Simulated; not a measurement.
# Mn2I4O8, revPBE: a self-consistent calculation at fixed positions

Program: an electronic-structure code (development build), plane waves with its own PAW datasets. The cell is a known structure type with other elements put in, then strained and with its atoms displaced. It was generated, and needn't be a real material.

## Input

Lengths are in Å, energies in eV and positions fractional. Keys for the starting density, mixing and convergence are left out.

```yaml
crystal:
  lattice:
    - [-0.132003, 5.491403, 5.578806]
    - [5.229642, 0.196023, 5.250781]
    - [5.332633, 5.266369, 0.093032]
  atoms:
    - { symbol: Mn, position: [0.955711, 0.974215, 0.068847] }
    - { symbol: Mn, position: [0.219677, 0.275798, 0.280222] }
    - { symbol: I, position: [0.58443, 0.636155, 0.647937] }
    - { symbol: I, position: [0.13495, 0.573727, 0.651544] }
    - { symbol: I, position: [0.60666, 0.658935, 0.118348] }
    - { symbol: I, position: [0.631737, 0.143534, 0.624135] }
    - { symbol: O, position: [0.376072, 0.375273, 0.402057] }
    - { symbol: O, position: [0.404094, 0.835227, 0.883565] }
    - { symbol: O, position: [0.376279, 0.394771, 0.863298] }
    - { symbol: O, position: [0.870337, 0.479754, 0.856226] }
    - { symbol: O, position: [0.830801, 0.400078, 0.375141] }
    - { symbol: O, position: [0.91496, 0.82868, 0.804279] }
    - { symbol: O, position: [0.396443, 0.81418, 0.37799] }
    - { symbol: O, position: [0.879295, 0.899536, 0.351065] }
kpoints:
  mp_grid: { grid: [3, 3, 3], shift: [0.5, 0.0, 0.0] }
magnetization:
  spin_polarized: false
scf:
  occupations: { method: fermi_dirac, width: 0.0294 }
  lower_state_search: "off"
hamiltonian:
  pseudopotentials: { kind: paw }
  xc: revpbe
basis:
  ecutwfc: 420
```

## Result

- Free energy: -42400.6207 eV per cell, -3028.6158 eV per atom (its zero depends on the PAW datasets)
- Energy extrapolated to zero smearing: -42400.5700 eV per cell
- Valence electrons: 146
- k-points at the start of the run: 14
- Spin: not polarised

Electrons near each atom are the smooth valence density's integral over a sphere (radii in Å: Mn 1.40, I 1.40, O 0.95). The spheres may overlap, only waves up to 11 Å⁻¹ are summed, and the values aren't ionic charges.

| Atom | Electrons |
|---|---|
| Mn 1 | 14.31 |
| Mn 2 | 13.55 |
| I 3 | 14.75 |
| I 4 | 14.83 |
| I 5 | 14.74 |
| I 6 | 14.75 |
| O 7 | 5.39 |
| O 8 | 5.38 |
| O 9 | 5.37 |
| O 10 | 5.48 |
| O 11 | 5.36 |
| O 12 | 5.41 |
| O 13 | 5.40 |
| O 14 | 5.49 |

Long-wave Fourier components of the smooth valence density, as its integral over the cell times exp(-iG·r), in electrons:

| h k l | d, Å | Re | Im |
|---|---|---|---|
| 1 0 0 | 6.417 | -10.7 | 8.19 |
| 1 1 1 | 6.213 | -12.2 | -11.3 |
| 0 0 1 | 6.066 | -9.88 | 7.11 |
| 0 1 0 | 5.913 | -16.4 | 13.9 |
| 1 1 0 | 5.352 | -0.75 | 6.06 |
| 0 1 1 | 5.343 | -0.79 | 0.73 |
| 1 0 1 | 5.269 | 2.98 | -2.55 |
| 2 1 1 | 3.912 | 23.1 | -5.74 |
| 1 0 -1 | 3.866 | 17.9 | 11.0 |
| 1 -1 0 | 3.757 | 23.6 | 14.1 |
| 1 1 2 | 3.746 | 22.7 | -13.4 |
| 1 2 1 | 3.701 | 25.8 | 1.67 |
| 0 1 -1 | 3.615 | 21.3 | 21.8 |
| 2 1 0 | 3.337 | 13.8 | 39.7 |

This state isn't known to be the ground state.
